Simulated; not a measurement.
# Co4Rh4As4, a composed functional: a self-consistent calculation at fixed positions

Program: an electronic-structure code (development build), plane waves with its own PAW datasets. The cell is strained, with displaced atoms. It was generated, and needn't be a real material.

## Input

Lengths are in Å, energies in eV and positions fractional. Keys for the starting density, mixing and convergence are left out.

```yaml
crystal:
  lattice:
    - [5.797754, 0.001738, 0.016524]
    - [0.0011, 3.717074, 0.010302]
    - [0.019626, 0.01933, 6.930135]
  atoms:
    - { symbol: Co, position: [0.876361, 0.228304, 0.086316] }
    - { symbol: Co, position: [0.635095, 0.74575, 0.562423] }
    - { symbol: Co, position: [0.365862, 0.280951, 0.455069] }
    - { symbol: Co, position: [0.152585, 0.746734, 0.934613] }
    - { symbol: Rh, position: [0.983727, 0.248966, 0.668098] }
    - { symbol: Rh, position: [0.557658, 0.750204, 0.160387] }
    - { symbol: Rh, position: [0.475413, 0.244454, 0.813455] }
    - { symbol: Rh, position: [0.017479, 0.77392, 0.322629] }
    - { symbol: As, position: [0.238469, 0.259334, 0.127647] }
    - { symbol: As, position: [0.244699, 0.749703, 0.620596] }
    - { symbol: As, position: [0.751032, 0.241956, 0.387641] }
    - { symbol: As, position: [0.724902, 0.731355, 0.882915] }
kpoints:
  mp_grid: { grid: [3, 5, 3], shift: [0.5, 0.0, 0.5] }
magnetization:
  spin_polarized: false
scf:
  occupations: { method: fermi_dirac }
  lower_state_search: "off"
hamiltonian:
  pseudopotentials: { kind: paw }
  xc: { exchange: r2scan, correlation: pbe }
basis:
  ecutwfc: 500
```

## Result

- Free energy: -65640.4856 eV per cell, -5470.0405 eV per atom (its zero depends on the PAW datasets)
- Energy extrapolated to zero smearing: -65640.3168 eV per cell
- Valence electrons: 196
- k-points at the start of the run: 23
- Spin: not polarised

Electrons near each atom are the smooth valence density's integral over a sphere (radii in Å: Co 1.39, Rh 1.40, As 1.40). The spheres may overlap, only waves up to 11 Å⁻¹ are summed, and the values aren't ionic charges.

| Atom | Electrons |
|---|---|
| Co 1 | 17.46 |
| Co 2 | 17.38 |
| Co 3 | 17.35 |
| Co 4 | 17.19 |
| Rh 5 | 16.54 |
| Rh 6 | 16.64 |
| Rh 7 | 16.61 |
| Rh 8 | 16.60 |
| As 9 | 14.81 |
| As 10 | 15.04 |
| As 11 | 15.03 |
| As 12 | 15.00 |

Long-wave Fourier components of the smooth valence density, as its integral over the cell times exp(-iG·r), in electrons:

| h k l | d, Å | Re | Im |
|---|---|---|---|
| 0 0 1 | 6.930 | -2.64 | 0.42 |
| 1 0 0 | 5.798 | -0.21 | 0.99 |
| 1 0 1 | 4.459 | 15.1 | -6.82 |
| 1 0 -1 | 4.434 | 3.47 | 6.66 |
| 0 1 0 | 3.717 | -0.50 | 0.20 |
| 0 0 2 | 3.465 | 12.7 | -7.64 |
| 0 1 1 | 3.283 | -7.27 | 1.96 |
| 0 1 -1 | 3.268 | 10.7 | 6.64 |
| 1 1 0 | 3.130 | 1.79 | -0.66 |
| 1 -1 0 | 3.128 | 7.22 | 6.27 |
| 1 0 2 | 2.982 | -10.4 | -5.22 |
| 1 0 -2 | 2.967 | 1.63 | 0.88 |
| 2 0 0 | 2.899 | -7.34 | -8.21 |
| 1 1 1 | 2.861 | 1.63 | -6.15 |

This state isn't known to be the ground state.
